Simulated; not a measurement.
# Pd5La, PBE with spin-orbit coupling: a self-consistent calculation at fixed positions

Program: an electronic-structure code (development build), plane waves with its own PAW datasets. The cell is a known structure type with other elements put in, at an estimated volume. It was generated, and needn't be a real material.

## Input

Lengths are in Å, energies in eV and positions fractional. Keys for the starting density, mixing and convergence are left out.

```yaml
crystal:
  lattice:
    - [5.36089611, 0.0, 0.0]
    - [-2.68044806, 4.64267279, 0.0]
    - [0.0, 0.0, 4.33480601]
  atoms:
    - { symbol: Pd, position: [0.5, 0.0, 0.5], spin: 1, spin_axis: [0.0, 0.0, 1.0] }
    - { symbol: Pd, position: [0.5, 0.5, 0.5], spin: 1, spin_axis: [0.0, 0.0, 1.0] }
    - { symbol: Pd, position: [0.0, 0.5, 0.5], spin: 1, spin_axis: [0.0, 0.0, 1.0] }
    - { symbol: Pd, position: [0.3333, 0.6667, 0.0], spin: 1, spin_axis: [0.0, 0.0, 1.0] }
    - { symbol: Pd, position: [0.6666, 0.3333, 0.0], spin: 1, spin_axis: [0.0, 0.0, 1.0] }
    - { symbol: La, position: [0.0, 0.0, 0.0] }
kpoints:
  mp_grid: { grid: [4, 4, 4], shift: [0.0, 0.0, 0.5] }
magnetization:
  noncollinear: true
  spin_orbit: true
scf:
  occupations: { method: gaussian, width: 0.1073 }
hamiltonian:
  pseudopotentials: { kind: paw_fr }
  xc: pbe
basis:
  ecutwfc: 420
```

## Result

- Free energy: -41133.2179 eV per cell, -6855.5363 eV per atom (its zero depends on the PAW datasets)
- Energy extrapolated to zero smearing: -41133.1895 eV per cell
- Valence electrons: 101
- k-points at the start of the run: 20
- Spin: spinor wavefunctions
- Total spin moment of the cell: about (0.0, 0.0, 0.1) μB

Electrons near each atom are the smooth valence density's integral over a sphere (radii in Å: Pd 1.40, La 1.40). The spheres may overlap, only waves up to 11 Å⁻¹ are summed, and the values aren't ionic charges. The spin moments are the program's own, under a smooth weight round each atom that overlaps its neighbours', so an atom can show some of a neighbour's spin and they needn't add up to the total.

| Atom | Electrons | Spin moment (x, y, z), μB |
|---|---|---|
| Pd 1 | 17.44 | 0.00, 0.00, 0.02 |
| Pd 2 | 17.44 | 0.00, 0.00, 0.02 |
| Pd 3 | 17.44 | 0.00, 0.00, 0.02 |
| Pd 4 | 17.44 | 0.00, 0.00, 0.02 |
| Pd 5 | 17.44 | 0.00, 0.00, 0.02 |
| La 6 | 8.18 | 0.00, 0.00, 0.00 |

Long-wave Fourier components of the smooth valence density, as its integral over the cell times exp(-iG·r), in electrons:

| h k l | d, Å | Re | Im |
|---|---|---|---|
| 0 1 0 | 4.643 | -22.9 | 0.00 |
| 1 0 0 | 4.643 | -22.9 | 0.00 |
| 1 -1 0 | 4.643 | -22.9 | 0.00 |
| 0 0 1 | 4.335 | -7.91 | 0.00 |
| 0 1 1 | 3.168 | 4.36 | 0.00 |
| 0 1 -1 | 3.168 | 4.36 | 0.00 |
| 1 0 1 | 3.168 | 4.36 | 0.00 |
| 1 0 -1 | 3.168 | 4.36 | 0.00 |
| 1 -1 1 | 3.168 | 4.36 | 0.00 |
| 1 -1 -1 | 3.168 | 4.36 | 0.00 |
| 1 1 0 | 2.680 | 13.6 | 0.01 |
| 1 -2 0 | 2.680 | 13.6 | 0.01 |
| 2 -1 0 | 2.680 | 13.6 | 0.01 |
| 0 2 0 | 2.321 | 20.3 | 0.00 |

This state isn't known to be the ground state.
